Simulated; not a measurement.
# Fe2O4Ag2, r2SCAN +U with spin-orbit coupling: a self-consistent calculation at fixed positions

Program: an electronic-structure code (development build), plane waves with its own PAW datasets. The cell is strained, with displaced atoms. It was generated, and needn't be a real material.

## Input

Lengths are in Å, energies in eV and positions fractional. Keys for the starting density, mixing and convergence are left out.

```yaml
crystal:
  lattice:
    - [1.57299, 2.654768, 0.016598]
    - [-1.538892, 2.635082, 0.014409]
    - [0.008928, 0.073014, 12.550425]
  atoms:
    - { symbol: Fe, position: [0.999084, 0.01162, 0.99568], spin: 4, spin_axis: [0.00071, 0.00582, 0.99998] }
    - { symbol: Fe, position: [0.022313, 0.984046, 0.503786], spin: -4, spin_axis: [0.00071, 0.00582, 0.99998] }
    - { symbol: O, position: [0.343261, 0.361032, 0.074125] }
    - { symbol: O, position: [0.674869, 0.690427, 0.596786] }
    - { symbol: O, position: [0.25269, 0.360216, 0.411871] }
    - { symbol: O, position: [0.692993, 0.571829, 0.922047] }
    - { symbol: Ag, position: [0.302549, 0.325826, 0.249985] }
    - { symbol: Ag, position: [0.662911, 0.694139, 0.736267] }
kpoints:
  mp_grid: { grid: [7, 7, 2], shift: [0.5, 0.0, 0.5] }
magnetization:
  noncollinear: true
  spin_orbit: true
scf:
  occupations: { method: fermi_dirac }
hamiltonian:
  pseudopotentials: { kind: paw_fr }
  xc: r2scan
  hubbard:
    projectors: all-electron-ortho-atomic
    sites: [{ species: Fe, l: d, u: 3.7, j: 0.49 }]
basis:
  ecutwfc: 500
```

## Result

- Free energy: -26430.0895 eV per cell, -3303.7612 eV per atom (its zero depends on the PAW datasets)
- Energy extrapolated to zero smearing: -26430.0822 eV per cell
- Valence electrons: 94
- k-points at the start of the run: 98
- Spin: spinor wavefunctions
- Total spin moment of the cell: about (0.0, 0.0, 0.0) μB

Electrons near each atom are the smooth valence density's integral over a sphere (radii in Å: Fe 1.40, O 0.95, Ag 1.40). The spheres may overlap, only waves up to 11 Å⁻¹ are summed, and the values aren't ionic charges. The spin moments are the program's own, under a smooth weight round each atom that overlaps its neighbours', so an atom can show some of a neighbour's spin and they needn't add up to the total.

| Atom | Electrons | Spin moment (x, y, z), μB |
|---|---|---|
| Fe 1 | 16.01 | 0.00, 0.02, 4.11 |
| Fe 2 | 15.35 | 0.00, -0.02, -4.04 |
| O 3 | 5.73 | 0.00, 0.00, 0.64 |
| O 4 | 5.86 | 0.00, 0.00, -0.52 |
| O 5 | 5.71 | 0.00, 0.00, -0.60 |
| O 6 | 5.77 | 0.00, 0.01, 0.80 |
| Ag 7 | 18.07 | 0.00, 0.00, -0.02 |
| Ag 8 | 18.54 | 0.00, 0.00, -0.06 |

Eigenvalues of the Hubbard occupation matrices (spin and orbital together):

- Fe 1 3d: 0.06 0.09 0.10 0.23 0.30 0.98 0.99 0.99 1.00 1.00
- Fe 2 3d: 0.07 0.10 0.10 0.26 0.30 0.99 0.99 1.00 1.00 1.00

Long-wave Fourier components of the smooth valence density, as the integral over the cell of the density times exp(-iG·r), in electrons:

| h k l | d, Å | Re | Im |
|---|---|---|---|
| 0 0 1 | 12.550 | -0.93 | 1.11 |
| 0 0 2 | 6.275 | 5.88 | -2.91 |
| 0 0 3 | 4.183 | 7.08 | 2.36 |
| 0 0 4 | 3.137 | 38.6 | 5.14 |
| 1 0 0 | 2.697 | 5.29 | -2.50 |
| 0 1 0 | 2.667 | 0.90 | 0.12 |
| 1 1 0 | 2.645 | -1.74 | -2.34 |
| 1 0 1 | 2.641 | -29.1 | -0.85 |
| 1 0 -1 | 2.633 | 26.8 | 3.84 |
| 0 1 1 | 2.611 | -28.4 | -2.58 |
| 0 1 -1 | 2.606 | 24.7 | -6.15 |
| 1 1 1 | 2.594 | 27.6 | 2.39 |
| 1 1 -1 | 2.582 | -19.4 | -1.13 |
| 0 0 5 | 2.510 | -2.85 | 0.17 |

This state isn't known to be the ground state.
